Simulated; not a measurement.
# Pa, PBE: a self-consistent calculation at fixed positions

Program: an electronic-structure code (development build), plane waves with its own PAW datasets. The cell matches entry 2310022 of the Crystallography Open Database, at 1.038 times its volume per atom.

## Input

Lengths are in Å, energies in eV and positions fractional. Keys for the starting density, mixing and convergence are left out.

```yaml
crystal:
  lattice:
    - [-1.986777, 1.986777, 1.639028]
    - [1.986777, -1.986777, 1.639028]
    - [1.986777, 1.986777, -1.639028]
  atoms:
    - { symbol: Pa, position: [0.0, 0.0, 0.0] }
kpoints:
  mp_grid: { grid: [7, 7, 6], shift: [0.5, 0.5, 0.5] }
magnetization:
  spin_polarized: false
scf:
  occupations: { method: fermi_dirac }
  lower_state_search: "off"
hamiltonian:
  pseudopotentials: { kind: paw }
  xc: pbe
basis:
  ecutwfc: 420
```

## Result

- Free energy: -13647.8032 eV per cell, -13647.8032 eV per atom (its zero depends on the PAW datasets)
- Energy extrapolated to zero smearing: -13647.7553 eV per cell
- Valence electrons: 13
- k-points at the start of the run: 84
- Spin: not polarised

Electrons near each atom are the smooth valence density's integral over a sphere (radii in Å: Pa 1.40). The spheres may overlap, only waves up to 11 Å⁻¹ are summed, and the values aren't ionic charges.

| Atom | Electrons |
|---|---|
| Pa 1 | 9.95 |

Long-wave Fourier components of the smooth valence density, as its integral over the cell times exp(-iG·r), in electrons:

| h k l | d, Å | Re | Im |
|---|---|---|---|
| 1 -1 0 | 2.810 | 4.07 | 0.00 |
| 0 0 1 | 2.810 | 4.10 | 0.00 |
| 0 1 0 | 2.529 | 3.20 | 0.00 |
| 0 1 -1 | 2.529 | 3.20 | 0.00 |
| 1 0 0 | 2.529 | 3.20 | 0.00 |
| 1 0 -1 | 2.529 | 3.20 | 0.00 |
| 1 -1 -1 | 1.987 | 1.56 | 0.00 |
| 1 -1 1 | 1.987 | 1.56 | 0.00 |
| 1 1 -1 | 1.639 | 0.62 | 0.00 |
| 0 1 1 | 1.562 | 0.40 | 0.00 |
| 1 -2 0 | 1.562 | 0.40 | 0.00 |
| 1 -2 1 | 1.562 | 0.40 | 0.00 |
| 2 -1 -1 | 1.562 | 0.40 | 0.00 |
| 0 1 -2 | 1.562 | 0.40 | 0.00 |

This state isn't known to be the ground state.
